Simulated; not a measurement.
# Hg2Cs2Fe2S6, a composed functional +U: a self-consistent calculation at fixed positions

Program: an electronic-structure code (development build), plane waves with its own PAW datasets. The cell is a known structure type with other elements put in, at an estimated volume. It was generated, and needn't be a real material.

## Input

Lengths are in Å, energies in eV and positions fractional. Keys for the starting density, mixing and convergence are left out.

```yaml
crystal:
  lattice:
    - [4.022262, 0.0, 0.0]
    - [2.011131, -7.543766, 0.0]
    - [0.0, 0.0, -10.475257]
  atoms:
    - { symbol: Hg, position: [0.45284, 0.09432, 0.75] }
    - { symbol: Hg, position: [0.54716, 0.90568, 0.25] }
    - { symbol: Cs, position: [0.74367, 0.51266, 0.75] }
    - { symbol: Cs, position: [0.25633, 0.48734, 0.25] }
    - { symbol: Fe, position: [0.0, 0.0, 0.0] }
    - { symbol: Fe, position: [0.0, 0.0, 0.5] }
    - { symbol: S, position: [0.3784, 0.2432, 0.95839] }
    - { symbol: S, position: [0.6216, 0.7568, 0.45839] }
    - { symbol: S, position: [0.6216, 0.7568, 0.04161] }
    - { symbol: S, position: [0.3784, 0.2432, 0.54161] }
    - { symbol: S, position: [0.06009, 0.87982, 0.75] }
    - { symbol: S, position: [0.93991, 0.12018, 0.25] }
kpoints:
  mp_grid: { grid: [5, 3, 2], shift: [0.0, 0.0, 0.0] }
magnetization:
  spin_polarized: false
scf:
  occupations: { method: fermi_dirac }
  lower_state_search: "off"
hamiltonian:
  pseudopotentials: { kind: paw }
  xc:
    exchange: { pbe: { weight: 1.0, kappa: 0.951, mu: 0.1279 } }
    correlation: pbe
  hubbard:
    projectors: all-electron-ortho-atomic
    sites: [{ species: Fe, l: d, u_eff: 3.07 }]
basis:
  ecutwfc: 420
```

## Result

- Free energy: -52674.4345 eV per cell, -4389.5362 eV per atom (its zero depends on the PAW datasets)
- Energy extrapolated to zero smearing: -52674.2683 eV per cell
- Valence electrons: 126
- k-points at the start of the run: 16
- Spin: not polarised

Electrons near each atom are the smooth valence density's integral over a sphere (radii in Å: Hg 1.40, Cs 1.40, Fe 1.40, S 1.32). The spheres may overlap, only waves up to 11 Å⁻¹ are summed, and the values aren't ionic charges.

| Atom | Electrons |
|---|---|
| Hg 1 | 18.67 |
| Hg 2 | 18.67 |
| Cs 3 | 6.69 |
| Cs 4 | 6.69 |
| Fe 5 | 14.91 |
| Fe 6 | 14.91 |
| S 7 | 5.14 |
| S 8 | 5.14 |
| S 9 | 5.14 |
| S 10 | 5.14 |
| S 11 | 5.17 |
| S 12 | 5.17 |

Eigenvalues of the Hubbard occupation matrices (for one spin):

- Fe 5 3d: 0.22 0.24 0.95 0.97 0.97
- Fe 6 3d: 0.22 0.24 0.95 0.97 0.97

Long-wave Fourier components of the smooth valence density, as its integral over the cell times exp(-iG·r), in electrons:

| h k l | d, Å | Re | Im |
|---|---|---|---|
| 0 1 0 | 7.544 | 54.4 | 0.00 |
| 0 1 1 | 6.122 | 16.9 | 0.00 |
| 0 1 -1 | 6.122 | -16.9 | 0.00 |
| 0 0 2 | 5.238 | -10.6 | 0.00 |
| 0 1 2 | 4.302 | 5.49 | 0.00 |
| 0 1 -2 | 4.302 | 5.49 | 0.00 |
| 1 0 0 | 3.886 | -6.92 | 0.00 |
| 1 1 0 | 3.886 | -6.92 | 0.00 |
| 0 2 0 | 3.772 | 30.9 | 0.00 |
| 1 0 1 | 3.644 | 5.06 | 0.00 |
| 1 0 -1 | 3.644 | -5.06 | 0.00 |
| 1 1 1 | 3.644 | -5.06 | 0.00 |
| 1 1 -1 | 3.644 | 5.06 | 0.00 |
| 0 2 1 | 3.549 | 21.0 | 0.00 |

This state isn't known to be the ground state.
